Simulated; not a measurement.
# N4O12Na4, a composed functional: a self-consistent calculation at fixed positions

Program: an electronic-structure code (development build), plane waves with its own PAW datasets. The cell is a slab in vacuum. It was generated, and needn't be a real material.

## Input

Lengths are in Å, energies in eV and positions fractional. Keys for the starting density, mixing and convergence are left out.

```yaml
crystal:
  lattice:
    - [4.993688, 0.0, 0.0]
    - [2.589024, 5.470499, 0.0]
    - [0.0, 0.0, 24.54283181]
  atoms:
    - { symbol: "N", position: [0.495943, 0.607099, 0.43354032] }
    - { symbol: "N", position: [0.122794, 0.374925, 0.60023976] }
    - { symbol: "N", position: [0.213649, 0.202934, 0.3463333] }
    - { symbol: "N", position: [0.821929, 0.99999, 0.51189794] }
    - { symbol: O, position: [0.410976, 0.551001, 0.47724716] }
    - { symbol: O, position: [0.004163, 0.305176, 0.65353912] }
    - { symbol: O, position: [0.762816, 0.601795, 0.43233091] }
    - { symbol: O, position: [0.362634, 0.3564, 0.60494164] }
    - { symbol: O, position: [0.36438, 0.661785, 0.38730721] }
    - { symbol: O, position: [0.965218, 0.422344, 0.56140416] }
    - { symbol: O, position: [0.878355, 0.073826, 0.4755886] }
    - { symbol: O, position: [0.489023, 0.819572, 0.6536667] }
    - { symbol: O, position: [0.957123, 0.197885, 0.34927738] }
    - { symbol: O, position: [0.557974, 0.984906, 0.52014823] }
    - { symbol: O, position: [0.337068, 0.164582, 0.38978125] }
    - { symbol: O, position: [0.954715, 0.928512, 0.56321045] }
    - { symbol: Na, position: [0.892361, 0.888605, 0.38624552] }
    - { symbol: Na, position: [0.462398, 0.665915, 0.56414008] }
    - { symbol: Na, position: [0.152105, 0.282101, 0.47981372] }
    - { symbol: Na, position: [0.773756, 0.065925, 0.64418909] }
kpoints:
  mp_grid: { grid: [4, 4, 1], shift: [0.0, 0.0, 0.0] }
magnetization:
  spin_polarized: false
scf:
  occupations: { method: fermi_dirac }
  lower_state_search: "off"
hamiltonian:
  pseudopotentials: { kind: paw }
  xc: { exchange: { rpbe: 0.2, rpw86: 0.8 }, correlation: pbe }
efield:
  axis: 3
  dipole_correction: true
  amplitude: 0.218
basis:
  ecutwfc: 420
```

## Result

- Free energy: -14376.4801 eV per cell, -718.8240 eV per atom (its zero depends on the PAW datasets)
- Energy extrapolated to zero smearing: -14376.2985 eV per cell
- Valence electrons: 128
- k-points at the start of the run: 10
- Spin: not polarised

Electrons near each atom are the smooth valence density's integral over a sphere (radii in Å: N 1.02, O 0.95, Na 1.40). The spheres may overlap, only waves up to 11 Å⁻¹ are summed, and the values aren't ionic charges.

| Atom | Electrons |
|---|---|
| N 1 | 6.41 |
| N 2 | 6.68 |
| N 3 | 5.99 |
| N 4 | 6.70 |
| O 5 | 5.98 |
| O 6 | 5.46 |
| O 7 | 5.86 |
| O 8 | 6.17 |
| O 9 | 5.90 |
| O 10 | 6.12 |
| O 11 | 6.37 |
| O 12 | 5.23 |
| O 13 | 5.84 |
| O 14 | 5.78 |
| O 15 | 6.05 |
| O 16 | 5.73 |
| Na 17 | 8.41 |
| Na 18 | 8.42 |
| Na 19 | 8.50 |
| Na 20 | 8.39 |

Long-wave Fourier components of the smooth valence density, as its integral over the cell times exp(-iG·r), in electrons:

| h k l | d, Å | Re | Im |
|---|---|---|---|
| 0 0 1 | 24.543 | -104 | 2.73 |
| 0 0 2 | 12.271 | 47.9 | -2.59 |
| 0 0 3 | 8.181 | 4.55 | -0.19 |
| 0 0 4 | 6.136 | -26.2 | 2.37 |
| 0 1 0 | 5.471 | 6.46 | -10.2 |
| 0 1 1 | 5.340 | -1.83 | 4.61 |
| 0 1 -1 | 5.340 | -4.22 | 6.86 |
| 0 1 2 | 4.997 | -7.36 | 5.11 |
| 0 1 -2 | 4.997 | -0.42 | 1.58 |
| 0 0 5 | 4.909 | 15.8 | -0.98 |
| 1 1 0 | 4.572 | 0.69 | -5.34 |
| 0 1 3 | 4.548 | 12.4 | -9.23 |
| 0 1 -3 | 4.548 | 1.83 | -6.78 |
| 1 0 0 | 4.514 | 5.78 | 0.13 |

This state isn't known to be the ground state.
